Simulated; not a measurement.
# O6Ti2Tl2, a composed functional: a self-consistent calculation at fixed positions

Program: an electronic-structure code (development build), plane waves with its own PAW datasets. The cell is a known structure type with other elements put in, then strained and with its atoms displaced. It was generated, and needn't be a real material.

## Input

Lengths are in Å, energies in eV and positions fractional. Keys for the starting density, mixing and convergence are left out.

```yaml
crystal:
  lattice:
    - [2.788822, 4.863958, 0.088661]
    - [-2.791594, 4.865558, 0.016111]
    - [-2.729497, 1.673386, 4.625301]
  atoms:
    - { symbol: O, position: [0.659057, 0.088825, 0.755764] }
    - { symbol: O, position: [0.22727, 0.921044, 0.746427] }
    - { symbol: O, position: [0.830743, 0.497788, 0.752763] }
    - { symbol: O, position: [0.728342, 0.12134, 0.238939] }
    - { symbol: O, position: [0.346373, 0.908835, 0.256486] }
    - { symbol: O, position: [0.161659, 0.490604, 0.268656] }
    - { symbol: Ti, position: [0.013371, 0.991327, 0.012353] }
    - { symbol: Ti, position: [0.511583, 0.989035, 0.496784] }
    - { symbol: Tl, position: [0.245381, 0.490687, 0.741997] }
    - { symbol: Tl, position: [0.742996, 0.494213, 0.255648] }
kpoints:
  mp_grid: { grid: [4, 5, 4], shift: [0.5, 0.5, 0.0] }
magnetization:
  spin_polarized: false
scf:
  occupations: { method: fermi_dirac, width: 0.0162 }
  lower_state_search: "off"
hamiltonian:
  pseudopotentials: { kind: paw }
  xc: { exchange: r2scan, correlation: pbe }
basis:
  ecutwfc: 500
```

## Result

- Free energy: -31338.8388 eV per cell, -3133.8839 eV per atom (its zero depends on the PAW datasets)
- Energy extrapolated to zero smearing: -31338.8369 eV per cell
- Valence electrons: 86
- k-points at the start of the run: 40
- Spin: not polarised

Electrons near each atom are the smooth valence density's integral over a sphere (radii in Å: O 0.95, Ti 1.40, Tl 1.40). The spheres may overlap, only waves up to 11 Å⁻¹ are summed, and the values aren't ionic charges.

| Atom | Electrons |
|---|---|
| O 1 | 5.65 |
| O 2 | 5.67 |
| O 3 | 5.69 |
| O 4 | 5.72 |
| O 5 | 5.70 |
| O 6 | 5.66 |
| Ti 7 | 11.20 |
| Ti 8 | 11.27 |
| Tl 9 | 11.19 |
| Tl 10 | 11.19 |

Long-wave Fourier components of the smooth valence density, as its integral over the cell times exp(-iG·r), in electrons:

| h k l | d, Å | Re | Im |
|---|---|---|---|
| 0 0 1 | 4.642 | -1.15 | -0.79 |
| 1 0 0 | 4.618 | -0.63 | 0.11 |
| 1 1 0 | 4.561 | 0.39 | -0.48 |
| 0 1 1 | 4.556 | 0.98 | -0.58 |
| 1 1 1 | 4.029 | 6.74 | -1.47 |
| 0 1 0 | 3.998 | 6.16 | -1.19 |
| 1 0 -1 | 3.912 | 6.41 | -1.35 |
| 1 0 1 | 2.872 | 20.3 | 1.47 |
| 0 1 2 | 2.811 | 20.2 | 0.85 |
| 1 2 1 | 2.805 | 14.1 | 1.82 |
| 1 1 -1 | 2.802 | 21.0 | 0.72 |
| 2 1 0 | 2.802 | 16.2 | -0.24 |
| 1 -1 -1 | 2.789 | 15.4 | -3.68 |
| 1 1 2 | 2.440 | 0.23 | -1.89 |

This state isn't known to be the ground state.
